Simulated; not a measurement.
# CON2SSeH6, r2SCAN: a self-consistent calculation at fixed positions

Program: an electronic-structure code (development build), plane waves with its own PAW datasets. The system is an isolated atom, molecule or cluster in a periodic box.

## Input

Lengths are in Å, energies in eV and positions fractional. Keys for the starting density, mixing and convergence are left out.

```yaml
crystal:
  lattice:
    - [14.251608, 0.0, 0.0]
    - [0.0, 13.235747, 0.0]
    - [0.0, 0.0, 13.045187]
  atoms:
    - { symbol: C, position: [0.605753667, 0.445545799, 0.485257909] }
    - { symbol: O, position: [0.521768465, 0.504741296, 0.525008905] }
    - { symbol: "N", position: [0.46580028, 0.51403182, 0.43792615] }
    - { symbol: "N", position: [0.400180287, 0.440574078, 0.44664159] }
    - { symbol: S, position: [0.409703802, 0.630232578, 0.450237084] }
    - { symbol: Se, position: [0.34341023, 0.612816143, 0.604771936] }
    - { symbol: H, position: [0.641228289, 0.482976225, 0.423419461] }
    - { symbol: H, position: [0.579960709, 0.369767422, 0.463055014] }
    - { symbol: H, position: [0.65658977, 0.434285765, 0.547845882] }
    - { symbol: H, position: [0.358770993, 0.432883088, 0.375168861] }
    - { symbol: H, position: [0.430542379, 0.37367833, 0.447851505] }
    - { symbol: H, position: [0.381582933, 0.507249597, 0.624831139] }
kpoints:
  mp_grid: { grid: [1, 1, 1], shift: [0.0, 0.0, 0.0] }
magnetization:
  spin_polarized: false
scf:
  occupations: { method: gaussian, width: 0.0628 }
  lower_state_search: "off"
hamiltonian:
  pseudopotentials: { kind: paw }
  xc: r2scan
basis:
  ecutwfc: 500
```

## Result

- Free energy: -8065.0954 eV per cell, -672.0913 eV per atom (its zero depends on the PAW datasets)
- Energy extrapolated to zero smearing: -8065.0954 eV per cell
- Valence electrons: 48
- k-points at the start of the run: 1
- Spin: not polarised

Electrons near each atom are the smooth valence density's integral over a sphere (radii in Å: C 1.06, O 0.95, N 1.02, S 1.32, Se 1.40, H 0.66). The spheres may overlap, only waves up to 11 Å⁻¹ are summed, and the values aren't ionic charges.

| Atom | Electrons |
|---|---|
| C 1 | 4.54 |
| O 2 | 5.89 |
| N 3 | 5.63 |
| N 4 | 5.62 |
| S 5 | 5.59 |
| Se 6 | 15.15 |
| H 7 | 0.90 |
| H 8 | 0.87 |
| H 9 | 0.87 |
| H 10 | 0.81 |
| H 11 | 1.04 |
| H 12 | 0.65 |

Long-wave Fourier components of the smooth valence density, as its integral over the cell times exp(-iG·r), in electrons:

| h k l | d, Å | Re | Im |
|---|---|---|---|
| 1 0 0 | 14.252 | -35.5 | -16.7 |
| 0 1 0 | 13.236 | -39.8 | 9.91 |
| 0 0 1 | 13.045 | -41.7 | 4.33 |
| 1 1 0 | 9.698 | 40.4 | 6.69 |
| 1 -1 0 | 9.698 | 19.5 | 17.8 |
| 1 0 1 | 9.623 | 37.1 | 12.1 |
| 1 0 -1 | 9.623 | 25.6 | 13.9 |
| 0 1 1 | 9.291 | 28.8 | -10.3 |
| 0 1 -1 | 9.291 | 40.8 | -4.65 |
| 1 1 1 | 7.783 | -36.0 | -0.09 |
| 1 1 -1 | 7.783 | -34.1 | -10.4 |
| 1 -1 1 | 7.783 | -25.5 | -18.1 |
| 1 -1 -1 | 7.783 | -10.8 | -9.20 |
| 2 0 0 | 7.126 | 8.93 | 19.5 |

This state isn't known to be the ground state.
